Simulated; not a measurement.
# H4K2N2, a composed functional: a self-consistent calculation at fixed positions

Program: an electronic-structure code (development build), plane waves with its own PAW datasets. The cell is strained, with displaced atoms. It was generated, and needn't be a real material.

## Input

Lengths are in Å, energies in eV and positions fractional. Keys for the starting density, mixing and convergence are left out.

```yaml
crystal:
  lattice:
    - [4.57888, 0.000481, 0.000286]
    - [0.00041, 3.900519, -0.000103]
    - [-0.627508, -0.00023, 6.181992]
  atoms:
    - { symbol: H, position: [0.28544, 0.043872, 0.886071] }
    - { symbol: H, position: [0.713598, 0.546345, 0.128515] }
    - { symbol: H, position: [0.733402, 0.95359, 0.131718] }
    - { symbol: H, position: [0.301331, 0.451554, 0.8822] }
    - { symbol: K, position: [0.220444, 0.243543, 0.298774] }
    - { symbol: K, position: [0.775162, 0.753356, 0.705624] }
    - { symbol: "N", position: [0.29915, 0.245854, 0.782436] }
    - { symbol: "N", position: [0.714599, 0.742983, 0.222923] }
kpoints:
  mp_grid: { grid: [3, 3, 2], shift: [0, 0, 0] }
magnetization:
  spin_polarized: false
scf:
  occupations: { method: fermi_dirac, width: 0.0442 }
hamiltonian:
  pseudopotentials: { kind: paw }
  xc:
    exchange: hjs_pbesol
    correlation: pbesol
    exx: { coeff: 0.302, omega: 0.163 }
basis:
  ecutwfc: 420
```

## Result

The hybrid ran on the mesh above. Its free energy and density were then corrected to a 4×5×3 mesh, by adding the change that a PBEsol run showed between the two meshes.

- Free energy: -3876.3927 eV per cell, -484.5491 eV per atom (its zero depends on the PAW datasets)
- Valence electrons: 32
- k-points at the start of the run: 10
- Spin: not polarised

Electrons near each atom are the smooth valence density's integral over a sphere (radii in Å: H 0.66, K 1.40, N 1.02). The spheres may overlap, only waves up to 11 Å⁻¹ are summed, and the values aren't ionic charges.

| Atom | Electrons |
|---|---|
| H 1 | 0.97 |
| H 2 | 1.08 |
| H 3 | 1.00 |
| H 4 | 0.99 |
| K 5 | 7.83 |
| K 6 | 7.83 |
| N 7 | 5.20 |
| N 8 | 5.27 |

Long-wave Fourier components of the smooth valence density, as its integral over the cell times exp(-iG·r), in electrons:

| h k l | d, Å | Re | Im |
|---|---|---|---|
| 0 0 1 | 6.182 | -0.20 | -0.07 |
| 1 0 0 | 4.556 | -0.73 | 0.18 |
| 0 1 0 | 3.901 | 0.31 | 0.03 |
| 1 0 -1 | 3.858 | 0.26 | 0.53 |
| 1 0 1 | 3.502 | -2.97 | -0.56 |
| 0 1 -1 | 3.299 | 2.07 | -0.17 |
| 0 1 1 | 3.299 | -2.26 | 0.15 |
| 0 0 2 | 3.091 | -15.6 | 0.48 |
| 1 1 0 | 2.963 | -17.3 | -0.16 |
| 1 -1 0 | 2.962 | 17.6 | -0.54 |
| 1 1 -1 | 2.743 | 4.77 | 0.14 |
| 1 -1 -1 | 2.743 | -4.01 | -0.03 |
| 1 0 -2 | 2.687 | -8.85 | -0.34 |
| 1 1 1 | 2.606 | -2.34 | 0.12 |

This state isn't known to be the ground state.
